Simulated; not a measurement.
# P4Bi8, a composed functional: a self-consistent calculation at fixed positions

Program: an electronic-structure code (development build), plane waves with its own PAW datasets. The cell is a known structure type with other elements put in, at an estimated volume, with no exact symmetry. It was generated, and needn't be a real material.

## Input

Lengths are in Å, energies in eV and positions fractional. Keys for the starting density, mixing and convergence are left out.

```yaml
crystal:
  lattice:
    - [6.60899646, 0.03670163, 0.02940223]
    - [0.03670163, 6.68208224, 0.02236287]
    - [0.02940223, 0.02236287, 6.55778371]
  atoms:
    - { symbol: P, position: [0.98748, 0.001804, 0.022993] }
    - { symbol: P, position: [0.521905, 0.002412, 0.485694] }
    - { symbol: P, position: [0.550204, 0.520516, 0.98107] }
    - { symbol: P, position: [0.004425, 0.481875, 0.463634] }
    - { symbol: Bi, position: [0.344896, 0.376148, 0.413224] }
    - { symbol: Bi, position: [0.126815, 0.600264, 0.848273] }
    - { symbol: Bi, position: [0.802628, 0.116111, 0.58805] }
    - { symbol: Bi, position: [0.555026, 0.868, 0.111638] }
    - { symbol: Bi, position: [0.579974, 0.615897, 0.627108] }
    - { symbol: Bi, position: [0.848321, 0.347861, 0.108424] }
    - { symbol: Bi, position: [0.110556, 0.908772, 0.299838] }
    - { symbol: Bi, position: [0.385161, 0.098908, 0.875337] }
kpoints:
  mp_grid: { grid: [3, 3, 3], shift: [0.5, 0.0, 0.5] }
magnetization:
  spin_polarized: false
scf:
  occupations: { method: fermi_dirac }
  lower_state_search: "off"
hamiltonian:
  pseudopotentials: { kind: paw }
  xc: { exchange: { rpbe: 0.13, b88: 0.87 }, correlation: pbe }
basis:
  ecutwfc: 420
```

## Result

- Free energy: -102519.9337 eV per cell, -8543.3278 eV per atom (its zero depends on the PAW datasets)
- Energy extrapolated to zero smearing: -102519.8206 eV per cell
- Valence electrons: 140
- k-points at the start of the run: 14
- Spin: not polarised

Electrons near each atom are the smooth valence density's integral over a sphere (radii in Å: P 1.39, Bi 1.40). The spheres may overlap, only waves up to 11 Å⁻¹ are summed, and the values aren't ionic charges.

| Atom | Electrons |
|---|---|
| P 1 | 5.09 |
| P 2 | 5.07 |
| P 3 | 4.83 |
| P 4 | 4.58 |
| Bi 5 | 13.10 |
| Bi 6 | 12.82 |
| Bi 7 | 13.20 |
| Bi 8 | 13.22 |
| Bi 9 | 13.08 |
| Bi 10 | 13.04 |
| Bi 11 | 13.25 |
| Bi 12 | 13.08 |

Long-wave Fourier components of the smooth valence density, as its integral over the cell times exp(-iG·r), in electrons:

| h k l | d, Å | Re | Im |
|---|---|---|---|
| 0 1 0 | 6.682 | 3.07 | -3.06 |
| 1 0 0 | 6.609 | -9.49 | -1.38 |
| 0 0 1 | 6.558 | 1.52 | -1.14 |
| 1 1 0 | 4.725 | 3.43 | -2.18 |
| 0 1 1 | 4.696 | 3.52 | -3.38 |
| 1 0 1 | 4.676 | 1.02 | -9.75 |
| 1 -1 0 | 4.673 | -8.15 | 6.15 |
| 0 1 -1 | 4.665 | 5.55 | 13.7 |
| 1 0 -1 | 4.634 | 3.38 | 6.46 |
| 1 1 1 | 3.854 | -20.5 | -17.7 |
| 1 1 -1 | 3.813 | -4.83 | -7.12 |
| 1 -1 1 | 3.808 | -22.4 | -10.7 |
| 1 -1 -1 | 3.803 | -16.9 | -4.77 |
| 0 2 0 | 3.341 | 16.2 | -0.42 |

This state isn't known to be the ground state.
